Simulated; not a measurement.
# Pr8Zn8, PBE +U: a self-consistent calculation at fixed positions

Program: an electronic-structure code (development build), plane waves with its own PAW datasets. The cell is a known structure type with other elements put in, then strained and with its atoms displaced. It was generated, and needn't be a real material.

## Input

Lengths are in Å, energies in eV and positions fractional. Keys for the starting density, mixing and convergence are left out.

```yaml
crystal:
  lattice:
    - [7.355429, 3.621302, -0.021582]
    - [-0.040526, 7.323656, -0.002979]
    - [0.00017, -3.664807, 7.280693]
  atoms:
    - { symbol: Pr, position: [0.993256, 0.994458, 0.997393], spin: 2.0 }
    - { symbol: Pr, position: [0.992733, 0.504765, 0.996513], spin: 2.0 }
    - { symbol: Pr, position: [0.498716, 0.014404, 0.490517], spin: 2.0 }
    - { symbol: Pr, position: [0.492851, 0.249887, 0.014995], spin: 2.0 }
    - { symbol: Pr, position: [0.500875, 0.501603, 0.504198], spin: 2.0 }
    - { symbol: Pr, position: [0.482004, 0.757417, 0.000335], spin: 2.0 }
    - { symbol: Pr, position: [0.998098, 0.25376, 0.488196], spin: 2.0 }
    - { symbol: Pr, position: [0.014378, 0.750078, 0.502891], spin: 2.0 }
    - { symbol: Zn, position: [0.264921, 0.257321, 0.253923] }
    - { symbol: Zn, position: [0.244359, 0.758813, 0.262652] }
    - { symbol: Zn, position: [0.758231, 0.981051, 0.238837] }
    - { symbol: Zn, position: [0.739959, 0.258721, 0.751326] }
    - { symbol: Zn, position: [0.76095, 0.503369, 0.234304] }
    - { symbol: Zn, position: [0.743518, 0.743658, 0.752196] }
    - { symbol: Zn, position: [0.249894, 0.997906, 0.741601] }
    - { symbol: Zn, position: [0.271451, 0.507357, 0.767323] }
kpoints:
  mp_grid: { grid: [3, 3, 3], shift: [0.0, 0.0, 0.5] }
magnetization:
  spin_polarized: true
scf:
  occupations: { method: fermi_dirac }
hamiltonian:
  pseudopotentials: { kind: paw }
  xc: pbe
  hubbard:
    sites: [{ species: Pr, l: f, u_eff: 3.85 }]
    projectors: all-electron-ortho-atomic
basis:
  ecutwfc: 420
```

## Result

- Free energy: -82028.5158 eV per cell, -5126.7822 eV per atom (its zero depends on the PAW datasets)
- Energy extrapolated to zero smearing: -82028.3039 eV per cell
- Valence electrons: 200
- k-points at the start of the run: 14
- Spin: collinear
- Total spin moment of the cell: about 19.6 μB

Electrons near each atom are the smooth valence density's integral over a sphere (radii in Å: Pr 1.40, Zn 1.40). The spheres may overlap, only waves up to 11 Å⁻¹ are summed, and the values aren't ionic charges. The spin moments are the program's own, from other spheres that don't overlap.

| Atom | Electrons | Spin moment, μB |
|---|---|---|
| Pr 1 | 10.44 | 2.17 |
| Pr 2 | 10.44 | 2.12 |
| Pr 3 | 10.43 | 2.14 |
| Pr 4 | 10.43 | 2.12 |
| Pr 5 | 10.45 | 2.16 |
| Pr 6 | 10.48 | 2.11 |
| Pr 7 | 10.42 | 2.18 |
| Pr 8 | 10.43 | 2.15 |
| Zn 9 | 11.28 | 0.02 |
| Zn 10 | 11.22 | 0.02 |
| Zn 11 | 11.23 | 0.02 |
| Zn 12 | 11.18 | 0.02 |
| Zn 13 | 11.20 | 0.02 |
| Zn 14 | 11.19 | 0.02 |
| Zn 15 | 11.20 | 0.02 |
| Zn 16 | 11.25 | 0.02 |

Long-wave Fourier components of the smooth valence density, as its integral over the cell times exp(-iG·r), in electrons:

| h k l | d, Å | Re | Im |
|---|---|---|---|
| 1 0 0 | 7.375 | -1.96 | -1.59 |
| 0 0 1 | 7.279 | 1.61 | -1.59 |
| 0 1 0 | 6.006 | -0.80 | 2.02 |
| 0 1 -1 | 5.999 | -0.20 | 3.06 |
| 1 1 -1 | 5.966 | -3.68 | -3.34 |
| 1 1 0 | 5.952 | 1.57 | 1.63 |
| 1 0 -1 | 5.195 | 0.28 | 4.73 |
| 1 0 1 | 5.167 | -0.13 | 0.54 |
| 1 -1 0 | 3.954 | 0.22 | -3.95 |
| 1 -1 1 | 3.945 | 0.52 | 1.64 |
| 2 1 -1 | 3.917 | -0.09 | 3.92 |
| 0 1 1 | 3.910 | -2.03 | -0.81 |
| 2 1 0 | 3.907 | 2.91 | -5.20 |
| 0 1 -2 | 3.904 | 1.69 | -0.38 |

This state isn't known to be the ground state. An open f shell has many self-consistent states, and a run often ends in a higher one.
